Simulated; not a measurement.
# LaSb, a composed functional: a self-consistent calculation at fixed positions

Program: an electronic-structure code (development build), plane waves with its own PAW datasets. The cell is a known structure type with other elements put in, then strained and with its atoms displaced. It was generated, and needn't be a real material.

## Input

Lengths are in Å, energies in eV and positions fractional. Keys for the starting density, mixing and convergence are left out.

```yaml
crystal:
  lattice:
    - [-0.038335, 3.157349, 3.260296]
    - [3.131531, -0.027913, 3.249874]
    - [3.172811, 3.188207, -0.069193]
  atoms:
    - { symbol: La, position: [0.933583, 0.024368, 0.070269] }
    - { symbol: Sb, position: [0.429513, 0.5969, 0.511326] }
kpoints:
  mp_grid: { grid: [3, 3, 3], shift: [0, 0, 0] }
magnetization:
  spin_polarized: false
scf:
  occupations: { method: fermi_dirac }
hamiltonian:
  pseudopotentials: { kind: paw }
  xc:
    exchange: pbe
    correlation: pbe
    exx: { coeff: 0.265, omega: 0.112 }
basis:
  ecutwfc: 420
```

## Result

The hybrid ran on the mesh above. Its free energy and density were then corrected to a 5×5×5 mesh, by adding the change that a PBE run showed between the two meshes.

- Free energy: -12746.6164 eV per cell, -6373.3082 eV per atom (its zero depends on the PAW datasets)
- Valence electrons: 26
- k-points at the start of the run: 14
- Spin: not polarised

Electrons near each atom are the smooth valence density's integral over a sphere (radii in Å: La 1.40, Sb 1.40). The spheres may overlap, only waves up to 11 Å⁻¹ are summed, and the values aren't ionic charges.

| Atom | Electrons |
|---|---|
| La 1 | 8.15 |
| Sb 2 | 13.35 |

Long-wave Fourier components of the smooth valence density, as its integral over the cell times exp(-iG·r), in electrons:

| h k l | d, Å | Re | Im |
|---|---|---|---|
| 0 0 1 | 3.765 | -5.64 | -1.60 |
| 1 0 0 | 3.718 | -4.58 | -2.33 |
| 0 1 0 | 3.702 | -3.30 | 5.21 |
| 1 1 1 | 3.661 | -4.91 | 1.51 |
| 1 1 0 | 3.288 | 13.9 | -0.43 |
| 1 0 1 | 3.186 | 13.0 | 3.34 |
| 0 1 1 | 3.171 | 10.8 | -8.29 |
| 1 0 -1 | 2.311 | 7.44 | 5.09 |
| 0 1 -1 | 2.309 | 8.06 | -2.86 |
| 2 1 1 | 2.268 | 8.65 | 1.89 |
| 1 2 1 | 2.255 | 6.44 | -5.68 |
| 1 1 2 | 2.248 | 8.02 | -3.23 |
| 1 -1 0 | 2.247 | 5.06 | 6.89 |
| 1 1 -1 | 1.994 | -4.62 | 1.50 |

This state isn't known to be the ground state.
